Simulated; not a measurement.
# HgPd, a composed functional: a self-consistent calculation at fixed positions

Program: an electronic-structure code (development build), plane waves with its own PAW datasets. The cell matches entry 9004221 of the Crystallography Open Database, at 0.967 times its volume per atom.

## Input

Lengths are in Å, energies in eV and positions fractional. Keys for the starting density, mixing and convergence are left out.

```yaml
crystal:
  lattice:
    - [2.99198302, 0.0, 0.0]
    - [0.0, 2.99198302, 0.0]
    - [0.0, 0.0, 3.66038372]
  atoms:
    - { symbol: Hg, position: [0.0, 0.0, 0.0] }
    - { symbol: Pd, position: [0.5, 0.5, 0.5] }
kpoints:
  mp_grid: { grid: [6, 6, 5], shift: [0.0, 0.0, 0.0] }
magnetization:
  spin_polarized: false
scf:
  occupations: { method: fermi_dirac, width: 0.0131 }
  lower_state_search: "off"
hamiltonian:
  pseudopotentials: { kind: paw }
  xc: { exchange: { rpbe: 0.4, pbe: 0.6 }, correlation: pbe }
basis:
  ecutwfc: 420
```

## Result

- Free energy: -20795.3858 eV per cell, -10397.6929 eV per atom (its zero depends on the PAW datasets)
- Energy extrapolated to zero smearing: -20795.3856 eV per cell
- Valence electrons: 38
- k-points at the start of the run: 30
- Spin: not polarised

Electrons near each atom are the smooth valence density's integral over a sphere (radii in Å: Hg 1.40, Pd 1.40). The spheres may overlap, only waves up to 11 Å⁻¹ are summed, and the values aren't ionic charges.

| Atom | Electrons |
|---|---|
| Hg 1 | 18.76 |
| Pd 2 | 17.36 |

Long-wave Fourier components of the smooth valence density, as its integral over the cell times exp(-iG·r), in electrons:

| h k l | d, Å | Re | Im |
|---|---|---|---|
| 0 0 1 | 3.660 | 1.03 | 0.00 |
| 0 1 0 | 2.992 | 0.81 | 0.00 |
| 1 0 0 | 2.992 | 0.81 | 0.00 |
| 0 1 1 | 2.317 | 18.6 | 0.00 |
| 0 1 -1 | 2.317 | 18.6 | 0.00 |
| 1 0 1 | 2.317 | 18.6 | 0.00 |
| 1 0 -1 | 2.317 | 18.6 | 0.00 |
| 1 1 0 | 2.116 | 16.5 | 0.00 |
| 1 -1 0 | 2.116 | 16.5 | 0.00 |
| 1 1 1 | 1.832 | 0.24 | 0.00 |
| 1 1 -1 | 1.832 | 0.24 | 0.00 |
| 1 -1 1 | 1.832 | 0.24 | 0.00 |
| 1 -1 -1 | 1.832 | 0.24 | 0.00 |
| 0 0 2 | 1.830 | 13.1 | 0.00 |

This state isn't known to be the ground state.
